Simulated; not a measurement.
# Cr2F4, r2SCAN with spin-orbit coupling: a self-consistent calculation at fixed positions

Program: an electronic-structure code (development build), plane waves with its own PAW datasets. The cell is a known structure type with other elements put in, at an estimated volume. It was generated, and needn't be a real material.

## Input

Lengths are in Å, energies in eV and positions fractional. Keys for the starting density, mixing and convergence are left out.

```yaml
crystal:
  lattice:
    - [4.778401, 0.0, 0.0]
    - [0.0, 4.778401, 0.0]
    - [0.0, 0.0, 3.168339]
  atoms:
    - { symbol: Cr, position: [0.0, 0.0, 0.0], spin: 3, spin_axis: [0.0, 0.0, 1.0] }
    - { symbol: Cr, position: [0.5, 0.5, 0.5], spin: 3, spin_axis: [0.0, 0.0, 1.0] }
    - { symbol: F, position: [0.302, 0.302, 0.0] }
    - { symbol: F, position: [0.198, 0.802, 0.5] }
    - { symbol: F, position: [0.698, 0.698, 0.0] }
    - { symbol: F, position: [0.802, 0.198, 0.5] }
kpoints:
  mp_grid: { grid: [4, 4, 6], shift: [0.5, 0.5, 0.5] }
magnetization:
  noncollinear: true
  spin_orbit: true
scf:
  occupations: { method: fermi_dirac }
hamiltonian:
  pseudopotentials: { kind: paw_fr }
  xc: r2scan
basis:
  ecutwfc: 500
```

## Result

- Free energy: -10006.3221 eV per cell, -1667.7204 eV per atom (its zero depends on the PAW datasets)
- Energy extrapolated to zero smearing: -10006.2746 eV per cell
- Valence electrons: 56
- k-points at the start of the run: 9
- Spin: spinor wavefunctions
- Total spin moment of the cell: about (0.0, 0.0, 8.0) μB

Electrons near each atom are the smooth valence density's integral over a sphere (radii in Å: Cr 1.40, F 0.96). The spheres may overlap, only waves up to 11 Å⁻¹ are summed, and the values aren't ionic charges. The spin moments are the program's own, under a smooth weight round each atom that overlaps its neighbours', so an atom can show some of a neighbour's spin and they needn't add up to the total.

| Atom | Electrons | Spin moment (x, y, z), μB |
|---|---|---|
| Cr 1 | 13.39 | 0.00, 0.00, 3.43 |
| Cr 2 | 13.39 | 0.00, 0.00, 3.43 |
| F 3 | 6.78 | 0.00, 0.00, 0.42 |
| F 4 | 6.78 | 0.00, 0.00, 0.42 |
| F 5 | 6.78 | 0.00, 0.00, 0.42 |
| F 6 | 6.78 | 0.00, 0.00, 0.42 |

Long-wave Fourier components of the smooth valence density, as the integral over the cell of the density times exp(-iG·r), in electrons:

| h k l | d, Å | Re | Im |
|---|---|---|---|
| 1 1 0 | 3.379 | 22.4 | 0.00 |
| 1 -1 0 | 3.379 | 22.4 | 0.00 |
| 0 1 1 | 2.641 | 10.7 | 0.00 |
| 0 1 -1 | 2.641 | 10.7 | 0.00 |
| 1 0 1 | 2.641 | 10.7 | 0.00 |
| 1 0 -1 | 2.641 | 10.7 | 0.00 |
| 0 2 0 | 2.389 | 1.03 | 0.00 |
| 2 0 0 | 2.389 | 1.03 | 0.00 |
| 1 1 1 | 2.311 | -16.5 | 0.00 |
| 1 1 -1 | 2.311 | -16.5 | 0.00 |
| 1 -1 1 | 2.311 | 16.5 | 0.00 |
| 1 -1 -1 | 2.311 | 16.5 | 0.00 |
| 1 2 0 | 2.137 | 9.97 | 0.00 |
| 1 -2 0 | 2.137 | -9.97 | 0.00 |

This state isn't known to be the ground state.
